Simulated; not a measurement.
# Ca2Pd2O6, r2SCAN: a self-consistent calculation at fixed positions

Program: an electronic-structure code (development build), plane waves with its own PAW datasets. The cell is a known structure type with other elements put in, at an estimated volume. It was generated, and needn't be a real material.

## Input

Lengths are in Å, energies in eV and positions fractional. Keys for the starting density, mixing and convergence are left out.

```yaml
crystal:
  lattice:
    - [3.14134676, 0.0, 0.0]
    - [1.57067288, -4.92626177, 0.0]
    - [0.0, 0.0, -7.28970913]
  atoms:
    - { symbol: Ca, position: [0.7502, 0.4996, 0.75] }
    - { symbol: Ca, position: [0.2498, 0.5004, 0.25] }
    - { symbol: Pd, position: [0.0, 0.0, 0.0] }
    - { symbol: Pd, position: [0.0, 0.0, 0.5] }
    - { symbol: O, position: [0.0756, 0.8488, 0.75] }
    - { symbol: O, position: [0.9244, 0.1512, 0.25] }
    - { symbol: O, position: [0.3724, 0.2552, 0.5505] }
    - { symbol: O, position: [0.6276, 0.7448, 0.0505] }
    - { symbol: O, position: [0.6276, 0.7448, 0.4495] }
    - { symbol: O, position: [0.3724, 0.2552, 0.9495] }
kpoints:
  mp_grid: { grid: [6, 4, 3], shift: [0.0, 0.0, 0.5] }
magnetization:
  spin_polarized: false
scf:
  occupations: { method: cold, width: 0.012 }
  lower_state_search: "off"
hamiltonian:
  pseudopotentials: { kind: paw }
  xc: r2scan
basis:
  ecutwfc: 500
```

## Result

- Free energy: -21027.4932 eV per cell, -2102.7493 eV per atom (its zero depends on the PAW datasets)
- Energy extrapolated to zero smearing: -21027.4932 eV per cell
- Valence electrons: 92
- k-points at the start of the run: 28
- Spin: not polarised

Electrons near each atom are the smooth valence density's integral over a sphere (radii in Å: Ca 1.40, Pd 1.40, O 0.95). The spheres may overlap, only waves up to 11 Å⁻¹ are summed, and the values aren't ionic charges.

| Atom | Electrons |
|---|---|
| Ca 1 | 8.61 |
| Ca 2 | 8.61 |
| Pd 3 | 17.81 |
| Pd 4 | 17.81 |
| O 5 | 5.74 |
| O 6 | 5.74 |
| O 7 | 5.66 |
| O 8 | 5.66 |
| O 9 | 5.66 |
| O 10 | 5.66 |

Long-wave Fourier components of the smooth valence density, as the integral over the cell of the density times exp(-iG·r), in electrons:

| h k l | d, Å | Re | Im |
|---|---|---|---|
| 0 1 0 | 4.926 | 20.0 | 0.00 |
| 0 1 1 | 4.082 | -2.01 | 0.00 |
| 0 1 -1 | 4.082 | 2.01 | 0.00 |
| 0 0 2 | 3.645 | 18.8 | 0.00 |
| 1 0 0 | 2.993 | 18.2 | 0.00 |
| 1 1 0 | 2.993 | 18.2 | 0.00 |
| 0 1 2 | 2.930 | 27.7 | 0.00 |
| 0 1 -2 | 2.930 | 27.7 | 0.00 |
| 1 0 1 | 2.769 | -2.81 | 0.00 |
| 1 0 -1 | 2.769 | 2.81 | 0.00 |
| 1 1 1 | 2.769 | 2.81 | 0.00 |
| 1 1 -1 | 2.769 | -2.81 | 0.00 |
| 0 2 0 | 2.463 | 10.5 | 0.00 |
| 0 2 1 | 2.333 | -7.21 | 0.00 |

This state isn't known to be the ground state.
